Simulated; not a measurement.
# Ca2Te2Cu4Br4, r2SCAN: a self-consistent calculation at fixed positions

Program: an electronic-structure code (development build), plane waves with its own PAW datasets. The cell is a stack of two films. It was generated, and needn't be a real material.

## Input

Lengths are in Å, energies in eV and positions fractional. Keys for the starting density, mixing and convergence are left out.

```yaml
crystal:
  lattice:
    - [4.344313, -0.047315, -0.070545]
    - [2.131181, 3.735707, 0.075949]
    - [-0.344401, 0.626983, 20.392725]
  atoms:
    - { symbol: Ca, position: [0.462279, 0.97041, 0.053378] }
    - { symbol: Ca, position: [0.757433, 0.324724, 0.243565] }
    - { symbol: Te, position: [0.102274, 0.691858, 0.149573] }
    - { symbol: Te, position: [0.471262, 0.015518, 0.339144] }
    - { symbol: Cu, position: [0.656345, 0.942232, 0.468709] }
    - { symbol: Cu, position: [0.008225, 0.255275, 0.610308] }
    - { symbol: Cu, position: [0.324376, 0.581163, 0.746929] }
    - { symbol: Cu, position: [0.657617, 0.9501, 0.893171] }
    - { symbol: Br, position: [0.960877, 0.258977, 0.503249] }
    - { symbol: Br, position: [0.323916, 0.573372, 0.640778] }
    - { symbol: Br, position: [0.644078, 0.911571, 0.782042] }
    - { symbol: Br, position: [0.992427, 0.219705, 0.919416] }
kpoints:
  mp_grid: { grid: [5, 5, 1], shift: [0.5, 0.5, 0.0] }
magnetization:
  spin_polarized: false
scf:
  occupations: { method: methfessel_paxton, width: 0.0608 }
  lower_state_search: "off"
hamiltonian:
  pseudopotentials: { kind: paw }
  xc: r2scan
basis:
  ecutwfc: 500
```

## Result

- Free energy: -55336.2394 eV per cell, -4611.3533 eV per atom (its zero depends on the PAW datasets)
- Energy extrapolated to zero smearing: -55336.2398 eV per cell
- Valence electrons: 156
- k-points at the start of the run: 13
- Spin: not polarised

Electrons near each atom are the smooth valence density's integral over a sphere (radii in Å: Ca 1.40, Te 1.40, Cu 1.40, Br 1.40). The spheres may overlap, only waves up to 11 Å⁻¹ are summed, and the values aren't ionic charges.

| Atom | Electrons |
|---|---|
| Ca 1 | 8.32 |
| Ca 2 | 8.41 |
| Te 3 | 14.27 |
| Te 4 | 14.13 |
| Cu 5 | 18.24 |
| Cu 6 | 18.58 |
| Cu 7 | 18.55 |
| Cu 8 | 18.55 |
| Br 9 | 6.27 |
| Br 10 | 6.33 |
| Br 11 | 6.23 |
| Br 12 | 6.15 |

Long-wave Fourier components of the smooth valence density, as its integral over the cell times exp(-iG·r), in electrons:

| h k l | d, Å | Re | Im |
|---|---|---|---|
| 0 0 1 | 20.357 | -12.0 | 15.3 |
| 0 0 2 | 10.179 | -4.48 | 0.44 |
| 0 0 3 | 6.786 | -12.3 | 3.35 |
| 0 0 4 | 5.089 | -10.1 | 8.32 |
| 0 0 5 | 4.072 | -17.7 | 4.66 |
| 1 0 0 | 3.792 | -13.3 | 8.50 |
| 1 0 -1 | 3.768 | -12.3 | -5.03 |
| 0 1 0 | 3.754 | 26.5 | 3.18 |
| 0 1 1 | 3.731 | 0.57 | 5.76 |
| 1 1 0 | 3.726 | -20.6 | 12.2 |
| 1 0 1 | 3.689 | 2.71 | -2.29 |
| 1 1 1 | 3.666 | 2.82 | 23.6 |
| 1 1 -1 | 3.664 | 3.94 | 4.58 |
| 0 1 -1 | 3.653 | -1.65 | 29.7 |

This state isn't known to be the ground state.
